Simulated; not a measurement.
# F6P2S8, r2SCAN: a self-consistent calculation at fixed positions

Program: an electronic-structure code (development build), plane waves with its own PAW datasets. The cell is a known structure type with other elements put in, then strained and with its atoms displaced. It was generated, and needn't be a real material.

## Input

Lengths are in Å, energies in eV and positions fractional. Keys for the starting density, mixing and convergence are left out.

```yaml
crystal:
  lattice:
    - [6.515491, -0.043799, 0.043168]
    - [-0.043799, 6.430912, 0.070538]
    - [0.043941, 0.0718, 6.461441]
  atoms:
    - { symbol: F, position: [0.977237, 0.503679, 0.444543] }
    - { symbol: F, position: [0.472956, 0.98503, 0.582896] }
    - { symbol: F, position: [0.530023, 0.021432, 0.051926] }
    - { symbol: F, position: [0.939062, 0.51053, 0.933655] }
    - { symbol: F, position: [0.99081, 0.00634, 0.007496] }
    - { symbol: F, position: [0.512959, 0.502503, 0.475396] }
    - { symbol: P, position: [0.99806, 0.003622, 0.474542] }
    - { symbol: P, position: [0.481488, 0.468734, 0.969856] }
    - { symbol: S, position: [0.292488, 0.329527, 0.169761] }
    - { symbol: S, position: [0.334056, 0.691801, 0.861652] }
    - { symbol: S, position: [0.692702, 0.631151, 0.15756] }
    - { symbol: S, position: [0.670997, 0.33152, 0.847717] }
    - { symbol: S, position: [0.827876, 0.158896, 0.35661] }
    - { symbol: S, position: [0.851205, 0.810486, 0.672281] }
    - { symbol: S, position: [0.198137, 0.812962, 0.356288] }
    - { symbol: S, position: [0.164517, 0.209428, 0.703412] }
kpoints:
  mp_grid: { grid: [3, 3, 3], shift: [0.0, 0.5, 0.5] }
magnetization:
  spin_polarized: false
scf:
  occupations: { method: fermi_dirac, width: 0.0586 }
  lower_state_search: "off"
hamiltonian:
  pseudopotentials: { kind: paw }
  xc: r2scan
basis:
  ecutwfc: 500
```

## Result

- Free energy: -13599.9324 eV per cell, -849.9958 eV per atom (its zero depends on the PAW datasets)
- Energy extrapolated to zero smearing: -13599.8300 eV per cell
- Valence electrons: 100
- k-points at the start of the run: 14
- Spin: not polarised

Electrons near each atom are the smooth valence density's integral over a sphere (radii in Å: F 0.96, P 1.39, S 1.32). The spheres may overlap, only waves up to 11 Å⁻¹ are summed, and the values aren't ionic charges.

| Atom | Electrons |
|---|---|
| F 1 | 6.54 |
| F 2 | 6.52 |
| F 3 | 6.54 |
| F 4 | 6.57 |
| F 5 | 6.53 |
| F 6 | 6.53 |
| P 7 | 6.42 |
| P 8 | 6.72 |
| S 9 | 5.18 |
| S 10 | 5.34 |
| S 11 | 4.93 |
| S 12 | 5.61 |
| S 13 | 5.68 |
| S 14 | 5.11 |
| S 15 | 5.16 |
| S 16 | 4.84 |

Long-wave Fourier components of the smooth valence density, as its integral over the cell times exp(-iG·r), in electrons:

| h k l | d, Å | Re | Im |
|---|---|---|---|
| 1 0 0 | 6.515 | 1.05 | 3.43 |
| 0 0 1 | 6.460 | 1.63 | 1.05 |
| 0 1 0 | 6.429 | -2.11 | -0.93 |
| 1 0 1 | 4.619 | -1.78 | 1.51 |
| 0 1 1 | 4.608 | -1.17 | -1.60 |
| 1 -1 0 | 4.608 | -0.05 | -3.61 |
| 1 0 -1 | 4.556 | -2.09 | 3.10 |
| 1 1 0 | 4.545 | 0.87 | -2.69 |
| 0 1 -1 | 4.507 | 0.27 | -3.34 |
| 1 -1 -1 | 3.763 | -0.23 | 1.01 |
| 1 1 1 | 3.762 | 0.96 | -0.86 |
| 1 -1 1 | 3.740 | 2.67 | -2.28 |
| 1 1 -1 | 3.674 | -2.05 | 4.91 |
| 2 0 0 | 3.257 | 22.2 | 6.15 |

This state isn't known to be the ground state.
